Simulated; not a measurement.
# Si8Yb4Tm4, PBE: a self-consistent calculation at fixed positions

Program: an electronic-structure code (development build), plane waves with its own PAW datasets. The cell is a known structure type with other elements put in, then strained and with its atoms displaced. It was generated, and needn't be a real material.

## Input

Lengths are in Å, energies in eV and positions fractional. Keys for the starting density, mixing and convergence are left out.

```yaml
crystal:
  lattice:
    - [8.341397, -0.085352, 0.10701]
    - [-0.040644, 3.848353, 0.065654]
    - [0.14335, 0.184696, 10.79294]
  atoms:
    - { symbol: Si, position: [0.230894, 0.271532, 0.42343] }
    - { symbol: Si, position: [0.281598, 0.765953, 0.925371] }
    - { symbol: Si, position: [0.727767, 0.245559, 0.067296] }
    - { symbol: Si, position: [0.772819, 0.748289, 0.567351] }
    - { symbol: Yb, position: [0.996727, 0.251078, 0.618206] }
    - { symbol: Yb, position: [0.496963, 0.747748, 0.108492] }
    - { symbol: Yb, position: [0.50735, 0.252364, 0.891401] }
    - { symbol: Yb, position: [0.003912, 0.764106, 0.385675] }
    - { symbol: Si, position: [0.664659, 0.215143, 0.673434] }
    - { symbol: Si, position: [0.828355, 0.74947, 0.169576] }
    - { symbol: Si, position: [0.173726, 0.24426, 0.824434] }
    - { symbol: Si, position: [0.340445, 0.745626, 0.329796] }
    - { symbol: Tm, position: [0.128482, 0.249668, 0.138419] }
    - { symbol: Tm, position: [0.367274, 0.750314, 0.6372] }
    - { symbol: Tm, position: [0.64143, 0.263431, 0.362548] }
    - { symbol: Tm, position: [0.86403, 0.741061, 0.862989] }
kpoints:
  mp_grid: { grid: [2, 5, 2], shift: [0.0, 0.0, 0.5] }
magnetization:
  spin_polarized: false
scf:
  occupations: { method: fermi_dirac }
  lower_state_search: "off"
hamiltonian:
  pseudopotentials: { kind: paw }
  xc: pbe
basis:
  ecutwfc: 420
```

## Result

- Free energy: -111918.5012 eV per cell, -6994.9063 eV per atom (its zero depends on the PAW datasets)
- Energy extrapolated to zero smearing: -111917.5783 eV per cell
- Valence electrons: 220
- k-points at the start of the run: 10
- Spin: not polarised

Electrons near each atom are the smooth valence density's integral over a sphere (radii in Å: Si 1.40, Yb 1.40, Tm 1.40). The spheres may overlap, only waves up to 11 Å⁻¹ are summed, and the values aren't ionic charges.

| Atom | Electrons |
|---|---|
| Si 1 | 3.62 |
| Si 2 | 3.61 |
| Si 3 | 3.62 |
| Si 4 | 3.57 |
| Yb 5 | 22.29 |
| Yb 6 | 22.34 |
| Yb 7 | 22.36 |
| Yb 8 | 22.29 |
| Si 9 | 3.49 |
| Si 10 | 3.49 |
| Si 11 | 3.47 |
| Si 12 | 3.54 |
| Tm 13 | 20.81 |
| Tm 14 | 20.82 |
| Tm 15 | 20.82 |
| Tm 16 | 20.83 |

Long-wave Fourier components of the smooth valence density, as its integral over the cell times exp(-iG·r), in electrons:

| h k l | d, Å | Re | Im |
|---|---|---|---|
| 0 0 1 | 10.785 | 1.37 | 0.35 |
| 1 0 0 | 8.338 | 0.34 | 2.05 |
| 1 0 1 | 6.683 | -30.2 | -0.20 |
| 1 0 -1 | 6.513 | -28.4 | 1.65 |
| 0 0 2 | 5.393 | 1.37 | 0.27 |
| 1 0 2 | 4.584 | -46.5 | 0.30 |
| 1 0 -2 | 4.474 | 38.4 | 0.77 |
| 2 0 0 | 4.169 | 55.7 | -0.62 |
| 2 0 1 | 3.924 | -46.5 | -0.34 |
| 2 0 -1 | 3.854 | 51.2 | -1.19 |
| 0 1 0 | 3.846 | -1.00 | 0.02 |
| 0 1 1 | 3.663 | -3.20 | -0.42 |
| 0 0 3 | 3.595 | 4.47 | -0.63 |
| 0 1 -1 | 3.584 | 1.51 | -0.13 |

This state isn't known to be the ground state.
